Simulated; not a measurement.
# Te4Au2I2, r2SCAN: a self-consistent calculation at fixed positions

Program: an electronic-structure code (development build), plane waves with its own PAW datasets. The cell is strained, with displaced atoms. It was generated, and needn't be a real material.

## Input

Lengths are in Å, energies in eV and positions fractional. Keys for the starting density, mixing and convergence are left out.

```yaml
crystal:
  lattice:
    - [4.077325, 0.057239, 0.002692]
    - [0.177518, 12.770038, 0.008899]
    - [0.003147, 0.003354, 4.714489]
  atoms:
    - { symbol: Te, position: [0.490923, 0.088218, 0.212051] }
    - { symbol: Te, position: [0.500578, 0.415888, 0.192724] }
    - { symbol: Te, position: [0.491921, 0.919563, 0.804885] }
    - { symbol: Te, position: [0.5202, 0.581048, 0.808387] }
    - { symbol: Au, position: [0.991032, 0.999987, 0.493523] }
    - { symbol: Au, position: [0.996716, 0.502125, 0.501344] }
    - { symbol: I, position: [0.010525, 0.251158, 0.740407] }
    - { symbol: I, position: [0.007392, 0.753978, 0.257016] }
kpoints:
  mp_grid: { grid: [5, 2, 4], shift: [0.0, 0.0, 0.0] }
magnetization:
  spin_polarized: false
scf:
  occupations: { method: gaussian, width: 0.1005 }
  lower_state_search: "off"
hamiltonian:
  pseudopotentials: { kind: paw }
  xc: r2scan
basis:
  ecutwfc: 500
```

## Result

- Free energy: -69363.2049 eV per cell, -8670.4006 eV per atom (its zero depends on the PAW datasets)
- Energy extrapolated to zero smearing: -69363.1998 eV per cell
- Valence electrons: 136
- k-points at the start of the run: 22
- Spin: not polarised

Electrons near each atom are the smooth valence density's integral over a sphere (radii in Å: Te 1.40, Au 1.40, I 1.40). The spheres may overlap, only waves up to 11 Å⁻¹ are summed, and the values aren't ionic charges.

| Atom | Electrons |
|---|---|
| Te 1 | 14.01 |
| Te 2 | 14.01 |
| Te 3 | 13.99 |
| Te 4 | 14.04 |
| Au 5 | 17.93 |
| Au 6 | 17.92 |
| I 7 | 15.07 |
| I 8 | 15.06 |

Long-wave Fourier components of the smooth valence density, as its integral over the cell times exp(-iG·r), in electrons:

| h k l | d, Å | Re | Im |
|---|---|---|---|
| 0 1 0 | 12.766 | 0.12 | -0.66 |
| 0 2 0 | 6.383 | 31.4 | 0.13 |
| 0 0 1 | 4.715 | -16.2 | -0.91 |
| 0 1 1 | 4.425 | 1.95 | -0.82 |
| 0 1 -1 | 4.421 | -4.85 | 1.72 |
| 0 3 0 | 4.255 | -1.45 | 0.63 |
| 1 0 0 | 4.076 | 7.90 | -0.04 |
| 1 1 0 | 3.915 | -0.69 | -0.94 |
| 1 -1 0 | 3.852 | 1.25 | -2.70 |
| 0 2 1 | 3.795 | -19.6 | 1.80 |
| 0 2 -1 | 3.790 | -19.1 | 0.56 |
| 1 2 0 | 3.480 | -16.2 | 3.06 |
| 1 -2 0 | 3.393 | -17.9 | 1.82 |
| 0 4 0 | 3.192 | 26.4 | -1.41 |

This state isn't known to be the ground state.
